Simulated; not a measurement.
# Al2F6Ti8, a composed functional: a self-consistent calculation at fixed positions

Program: an electronic-structure code (development build), plane waves with its own PAW datasets. The cell is a known structure type with other elements put in, at an estimated volume. It was generated, and needn't be a real material.

## Input

Lengths are in Å, energies in eV and positions fractional. Keys for the starting density, mixing and convergence are left out.

```yaml
crystal:
  lattice:
    - [1.550043, 2.68475, 0.0]
    - [-1.550043, 2.68475, 0.0]
    - [0.0, 0.0, 24.249278]
  atoms:
    - { symbol: Al, position: [0.3333, 0.3334, 0.25] }
    - { symbol: Al, position: [0.6666, 0.6667, 0.75] }
    - { symbol: F, position: [0.0, 0.0, 0.0] }
    - { symbol: F, position: [0.0, 0.0, 0.5] }
    - { symbol: Ti, position: [0.0, 0.0, 0.1547] }
    - { symbol: Ti, position: [0.0, 0.0, 0.6547] }
    - { symbol: Ti, position: [0.0, 0.0, 0.3453] }
    - { symbol: Ti, position: [0.0, 0.0, 0.8453] }
    - { symbol: Ti, position: [0.3333, 0.3334, 0.0542] }
    - { symbol: Ti, position: [0.6666, 0.6667, 0.5542] }
    - { symbol: Ti, position: [0.3333, 0.3334, 0.4458] }
    - { symbol: Ti, position: [0.6667, 0.6667, 0.9458] }
    - { symbol: F, position: [0.6667, 0.6666, 0.10496] }
    - { symbol: F, position: [0.3334, 0.3333, 0.60496] }
    - { symbol: F, position: [0.6667, 0.6666, 0.39504] }
    - { symbol: F, position: [0.3333, 0.3333, 0.89504] }
kpoints:
  mp_grid: { grid: [7, 7, 1], shift: [0.0, 0.0, 0.0] }
magnetization:
  spin_polarized: false
scf:
  occupations: { method: fermi_dirac }
  lower_state_search: "off"
hamiltonian:
  pseudopotentials: { kind: paw }
  xc: { exchange: r2scan, correlation: pbe }
basis:
  ecutwfc: 500
```

## Result

- Free energy: -25971.7809 eV per cell, -1623.2363 eV per atom (its zero depends on the PAW datasets)
- Energy extrapolated to zero smearing: -25971.5645 eV per cell
- Valence electrons: 144
- k-points at the start of the run: 25
- Spin: not polarised

Electrons near each atom are the smooth valence density's integral over a sphere (radii in Å: Al 1.40, F 0.96, Ti 1.40). The spheres may overlap, only waves up to 11 Å⁻¹ are summed, and the values aren't ionic charges.

| Atom | Electrons |
|---|---|
| Al 1 | 1.97 |
| Al 2 | 1.97 |
| F 3 | 6.83 |
| F 4 | 6.83 |
| Ti 5 | 10.96 |
| Ti 6 | 10.96 |
| Ti 7 | 10.96 |
| Ti 8 | 10.96 |
| Ti 9 | 11.15 |
| Ti 10 | 11.15 |
| Ti 11 | 11.15 |
| Ti 12 | 11.15 |
| F 13 | 6.86 |
| F 14 | 6.86 |
| F 15 | 6.86 |
| F 16 | 6.86 |

Long-wave Fourier components of the smooth valence density, as its integral over the cell times exp(-iG·r), in electrons:

| h k l | d, Å | Re | Im |
|---|---|---|---|
| 0 0 2 | 12.125 | 34.0 | 0.00 |
| 0 0 4 | 6.062 | -27.4 | 0.00 |
| 0 0 6 | 4.042 | 9.14 | 0.00 |
| 0 0 8 | 3.031 | -2.24 | 0.00 |
| 0 1 0 | 2.685 | 12.9 | 0.00 |
| 1 0 0 | 2.685 | 12.9 | 0.00 |
| 1 1 0 | 2.685 | 12.9 | 0.00 |
| 0 1 1 | 2.668 | 2.29 | 0.01 |
| 0 1 -1 | 2.668 | -2.29 | -0.01 |
| 1 0 1 | 2.668 | 2.30 | 0.00 |
| 1 0 -1 | 2.668 | -2.29 | 0.00 |
| 1 1 1 | 2.668 | -2.30 | 0.00 |
| 1 1 -1 | 2.668 | 2.29 | 0.00 |
| 0 1 2 | 2.621 | -11.9 | 0.00 |

This state isn't known to be the ground state.
